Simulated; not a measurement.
# Hf6P2O8, PBE: a self-consistent calculation at fixed positions

Program: an electronic-structure code (development build), plane waves with its own PAW datasets. The cell is a known structure type with other elements put in, then strained and with its atoms displaced. It was generated, and needn't be a real material.

## Input

Lengths are in Å, energies in eV and positions fractional. Keys for the starting density, mixing and convergence are left out.

```yaml
crystal:
  lattice:
    - [6.581162, 0.007593, 0.014899]
    - [0.006506, 5.639154, -0.010836]
    - [0.01183, -0.010042, 5.218781]
  atoms:
    - { symbol: Hf, position: [0.264878, 0.327197, 0.968373] }
    - { symbol: Hf, position: [0.253205, 0.659428, 0.480766] }
    - { symbol: Hf, position: [0.763891, 0.325709, 0.969968] }
    - { symbol: Hf, position: [0.731074, 0.681881, 0.504329] }
    - { symbol: Hf, position: [0.479915, 0.839764, 0.986081] }
    - { symbol: Hf, position: [0.994681, 0.160742, 0.48667] }
    - { symbol: P, position: [0.002909, 0.825951, 0.974715] }
    - { symbol: P, position: [0.494919, 0.187459, 0.501095] }
    - { symbol: O, position: [0.207951, 0.694987, 0.90276] }
    - { symbol: O, position: [0.280983, 0.344094, 0.396429] }
    - { symbol: O, position: [0.791804, 0.697683, 0.890613] }
    - { symbol: O, position: [0.706, 0.323226, 0.379789] }
    - { symbol: O, position: [0.992302, 0.112001, 0.920172] }
    - { symbol: O, position: [0.508045, 0.889106, 0.421641] }
    - { symbol: O, position: [0.498437, 0.193249, 0.807544] }
    - { symbol: O, position: [0.999352, 0.826914, 0.32588] }
kpoints:
  mp_grid: { grid: [3, 3, 4], shift: [0.0, 0.5, 0.0] }
magnetization:
  spin_polarized: false
scf:
  occupations: { method: cold, width: 0.0274 }
  lower_state_search: "off"
hamiltonian:
  pseudopotentials: { kind: paw }
  xc: pbe
basis:
  ecutwfc: 420
```

## Result

- Free energy: -100371.4424 eV per cell, -6273.2151 eV per atom (its zero depends on the PAW datasets)
- Energy extrapolated to zero smearing: -100371.4427 eV per cell
- Valence electrons: 214
- k-points at the start of the run: 19
- Spin: not polarised

Electrons near each atom are the smooth valence density's integral over a sphere (radii in Å: Hf 1.40, P 1.39, O 0.95). The spheres may overlap, only waves up to 11 Å⁻¹ are summed, and the values aren't ionic charges.

| Atom | Electrons |
|---|---|
| Hf 1 | 24.55 |
| Hf 2 | 24.73 |
| Hf 3 | 24.55 |
| Hf 4 | 24.60 |
| Hf 5 | 24.36 |
| Hf 6 | 24.30 |
| P 7 | 7.78 |
| P 8 | 7.30 |
| O 9 | 6.00 |
| O 10 | 5.96 |
| O 11 | 5.93 |
| O 12 | 5.85 |
| O 13 | 5.97 |
| O 14 | 5.92 |
| O 15 | 6.09 |
| O 16 | 5.87 |

Long-wave Fourier components of the smooth valence density, as its integral over the cell times exp(-iG·r), in electrons:

| h k l | d, Å | Re | Im |
|---|---|---|---|
| 1 0 0 | 6.581 | -2.98 | -2.15 |
| 0 1 0 | 5.639 | -11.9 | -0.11 |
| 0 0 1 | 5.219 | -0.99 | 7.04 |
| 1 1 0 | 4.287 | 4.19 | -22.6 |
| 1 -1 0 | 4.277 | 0.67 | 28.0 |
| 1 0 1 | 4.098 | -26.8 | -7.33 |
| 1 0 -1 | 4.080 | -21.7 | 1.17 |
| 0 1 -1 | 3.838 | -3.37 | -25.4 |
| 0 1 1 | 3.823 | 6.91 | -28.4 |
| 1 -1 1 | 3.318 | -16.8 | -6.41 |
| 1 1 1 | 3.313 | -11.4 | -7.37 |
| 1 1 -1 | 3.313 | -13.3 | 3.89 |
| 1 -1 -1 | 3.299 | -21.5 | -7.00 |
| 2 0 0 | 3.291 | -29.9 | 8.50 |

This state isn't known to be the ground state.
